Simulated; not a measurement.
# La2F12Yb2, BLYP +U: a self-consistent calculation at fixed positions

Program: an electronic-structure code (development build), plane waves with its own PAW datasets. The cell is a known structure type with other elements put in, at an estimated volume. It was generated, and needn't be a real material.

## Input

Lengths are in Å, energies in eV and positions fractional. Keys for the starting density, mixing and convergence are left out.

```yaml
crystal:
  lattice:
    - [5.086797, 0.0, 0.0]
    - [0.0, 5.086797, 0.0]
    - [0.0, 0.0, 8.748119]
  atoms:
    - { symbol: La, position: [0.0, 0.0, 0.0] }
    - { symbol: La, position: [0.0, 0.0, 0.5] }
    - { symbol: F, position: [0.196, 0.196, 0.25] }
    - { symbol: F, position: [0.804, 0.196, 0.75] }
    - { symbol: F, position: [0.804, 0.804, 0.25] }
    - { symbol: F, position: [0.196, 0.804, 0.75] }
    - { symbol: F, position: [0.804, 0.804, 0.75] }
    - { symbol: F, position: [0.196, 0.804, 0.25] }
    - { symbol: F, position: [0.196, 0.196, 0.75] }
    - { symbol: F, position: [0.804, 0.196, 0.25] }
    - { symbol: F, position: [0.0, 0.5, 0.5] }
    - { symbol: F, position: [0.5, 0.0, 0.0] }
    - { symbol: F, position: [0.5, 0.5, 0.0] }
    - { symbol: F, position: [0.5, 0.5, 0.5] }
    - { symbol: Yb, position: [0.5, 0.5, 0.25] }
    - { symbol: Yb, position: [0.5, 0.5, 0.75] }
kpoints:
  mp_grid: { grid: [4, 4, 2], shift: [0.0, 0.0, 0.0] }
magnetization:
  spin_polarized: false
scf:
  occupations: { method: fermi_dirac }
hamiltonian:
  pseudopotentials: { kind: paw }
  xc: blyp
  hubbard:
    projectors: all-electron-ortho-atomic
    sites: [{ species: Yb, l: f, u_eff: 5.49 }]
basis:
  ecutwfc: 420
```

## Result

- Free energy: -49921.4270 eV per cell, -3120.0892 eV per atom (its zero depends on the PAW datasets)
- Energy extrapolated to zero smearing: -49921.2685 eV per cell
- Valence electrons: 154
- k-points at the start of the run: 20 (the crystal's symmetry wasn't imposed)
- Spin: not polarised

Electrons near each atom are the smooth valence density's integral over a sphere (radii in Å: La 1.40, F 0.96, Yb 1.40). The spheres may overlap, only waves up to 11 Å⁻¹ are summed, and the values aren't ionic charges.

| Atom | Electrons |
|---|---|
| La 1 | 7.98 |
| La 2 | 7.98 |
| F 3 | 6.75 |
| F 4 | 6.75 |
| F 5 | 6.75 |
| F 6 | 6.75 |
| F 7 | 6.75 |
| F 8 | 6.75 |
| F 9 | 6.75 |
| F 10 | 6.75 |
| F 11 | 6.69 |
| F 12 | 6.69 |
| F 13 | 6.75 |
| F 14 | 6.75 |
| Yb 15 | 22.18 |
| Yb 16 | 22.18 |

Eigenvalues of the Hubbard occupation matrices (for one spin):

- Yb 15 4f: 0.68 1.00 1.00 1.00 1.00 1.00 1.00
- Yb 16 4f: 0.68 1.00 1.00 1.00 1.00 1.00 1.00

Long-wave Fourier components of the smooth valence density, as its integral over the cell times exp(-iG·r), in electrons:

| h k l | d, Å | Re | Im |
|---|---|---|---|
| 0 1 0 | 5.087 | -22.1 | 0.00 |
| 1 0 0 | 5.087 | -22.1 | 0.00 |
| 0 1 1 | 4.397 | 13.1 | 0.00 |
| 0 1 -1 | 4.397 | 13.1 | 0.00 |
| 1 0 1 | 4.397 | -13.1 | 0.00 |
| 1 0 -1 | 4.397 | -13.1 | 0.00 |
| 0 0 2 | 4.374 | -51.7 | 0.00 |
| 1 1 0 | 3.597 | 51.5 | 0.00 |
| 1 -1 0 | 3.597 | 51.5 | 0.00 |
| 0 1 2 | 3.317 | 16.9 | 0.00 |
| 0 1 -2 | 3.317 | 16.9 | 0.00 |
| 1 0 2 | 3.317 | 16.9 | 0.00 |
| 1 0 -2 | 3.317 | 16.9 | 0.00 |
| 1 1 2 | 2.778 | -28.7 | 0.00 |

This state isn't known to be the ground state.
